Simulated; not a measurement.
# S, PBEsol: a self-consistent calculation at fixed positions

Program: an electronic-structure code (development build), plane waves with its own PAW datasets. The system is an isolated atom, molecule or cluster in a periodic box.

## Input

Lengths are in Å, energies in eV and positions fractional. Keys for the starting density, mixing and convergence are left out.

```yaml
crystal:
  lattice:
    - [8.356947, 0.0, 0.0]
    - [0.0, 8.260245, 0.0]
    - [0.0, 0.0, 10.042952]
  atoms:
    - { symbol: S, position: [0.41586, 0.181006, 0.979034] }
kpoints:
  mp_grid: { grid: [1, 1, 1], shift: [0.0, 0.0, 0.0] }
magnetization:
  spin_polarized: false
scf:
  occupations: { method: fermi_dirac }
  lower_state_search: "off"
hamiltonian:
  pseudopotentials: { kind: paw }
  xc: pbesol
basis:
  ecutwfc: 420
```

## Result

- Free energy: -880.9184 eV per cell, -880.9184 eV per atom (its zero depends on the PAW datasets)
- Energy extrapolated to zero smearing: -880.7274 eV per cell
- Valence electrons: 6
- k-points at the start of the run: 1
- Spin: not polarised

Electrons near each atom are the smooth valence density's integral over a sphere (radii in Å: S 1.32). The spheres may overlap, only waves up to 11 Å⁻¹ are summed, and the values aren't ionic charges.

| Atom | Electrons |
|---|---|
| S 1 | 4.69 |

Long-wave Fourier components of the smooth valence density, as its integral over the cell times exp(-iG·r), in electrons:

| h k l | d, Å | Re | Im |
|---|---|---|---|
| 0 0 1 | 10.043 | 5.48 | 0.73 |
| 1 0 0 | 8.357 | -4.60 | -2.69 |
| 0 1 0 | 8.260 | 2.23 | -4.82 |
| 1 0 1 | 6.424 | -3.88 | -3.01 |
| 1 0 -1 | 6.424 | -4.53 | -1.90 |
| 0 1 1 | 6.380 | 2.62 | -4.14 |
| 0 1 -1 | 6.380 | 1.46 | -4.68 |
| 1 1 0 | 5.875 | -3.88 | 2.70 |
| 1 -1 0 | 5.875 | 0.45 | -4.71 |
| 1 1 1 | 5.071 | -3.88 | 2.00 |
| 1 1 -1 | 5.071 | -3.22 | 2.94 |
| 1 -1 1 | 5.071 | 0.98 | -4.25 |
| 1 -1 -1 | 5.071 | -0.16 | -4.36 |
| 0 0 2 | 5.021 | 4.19 | 1.13 |

This state isn't known to be the ground state.
